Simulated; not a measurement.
# Co6W2, PBE: a self-consistent calculation at fixed positions

Program: an electronic-structure code (development build), plane waves with its own PAW datasets. The cell is a crystal's, with a point defect. It was generated, and needn't be a real material.

## Input

Lengths are in Å, energies in eV and positions fractional. Keys for the starting density, mixing and convergence are left out.

```yaml
crystal:
  lattice:
    - [2.469533, 4.627542, 0.040051]
    - [-2.613018, 4.710383, -0.138416]
    - [0.14361, -0.045699, 4.190299]
  atoms:
    - { symbol: Co, position: [0.813313, 0.853444, 0.256361] }
    - { symbol: Co, position: [0.194802, 0.661976, 0.758433] }
    - { symbol: Co, position: [0.337894, 0.827534, 0.234267] }
    - { symbol: Co, position: [0.170775, 0.151485, 0.756429] }
    - { symbol: Co, position: [0.836996, 0.335766, 0.252082] }
    - { symbol: W, position: [0.672301, 0.162731, 0.749046] }
    - { symbol: W, position: [0.330734, 0.33053, 0.236756] }
    - { symbol: Co, position: [0.648151, 0.670653, 0.749529] }
kpoints:
  mp_grid: { grid: [4, 4, 4], shift: [0.0, 0.5, 0.5] }
magnetization:
  spin_polarized: false
scf:
  occupations: { method: fermi_dirac }
  lower_state_search: "off"
hamiltonian:
  pseudopotentials: { kind: paw }
  xc: pbe
basis:
  ecutwfc: 420
```

## Result

- Free energy: -51524.7564 eV per cell, -6440.5945 eV per atom (its zero depends on the PAW datasets)
- Energy extrapolated to zero smearing: -51524.5304 eV per cell
- Valence electrons: 130
- k-points at the start of the run: 32
- Spin: not polarised

Electrons near each atom are the smooth valence density's integral over a sphere (radii in Å: Co 1.39, W 1.40). The spheres may overlap, only waves up to 11 Å⁻¹ are summed, and the values aren't ionic charges.

| Atom | Electrons |
|---|---|
| Co 1 | 17.10 |
| Co 2 | 17.06 |
| Co 3 | 16.91 |
| Co 4 | 17.04 |
| Co 5 | 17.01 |
| W 6 | 12.86 |
| W 7 | 12.83 |
| Co 8 | 16.86 |

Long-wave Fourier components of the smooth valence density, as its integral over the cell times exp(-iG·r), in electrons:

| h k l | d, Å | Re | Im |
|---|---|---|---|
| 1 1 0 | 4.667 | 3.33 | -10.3 |
| 0 1 0 | 4.514 | 2.40 | 7.71 |
| 1 0 0 | 4.400 | -0.92 | -1.25 |
| 0 0 1 | 4.182 | 2.74 | 0.09 |
| 0 1 -1 | 3.182 | 1.40 | 5.35 |
| 1 1 -1 | 3.146 | -1.11 | 0.37 |
| 1 0 1 | 3.111 | 10.9 | -5.45 |
| 1 1 1 | 3.084 | 2.44 | -2.01 |
| 0 1 1 | 2.965 | -1.35 | -4.65 |
| 1 0 -1 | 2.958 | -12.5 | -1.37 |
| 1 2 0 | 2.689 | -10.6 | 3.33 |
| 2 1 0 | 2.616 | -0.79 | -3.23 |
| 1 -1 0 | 2.536 | -0.29 | 6.59 |
| 2 2 0 | 2.333 | -37.6 | -0.56 |

This state isn't known to be the ground state.
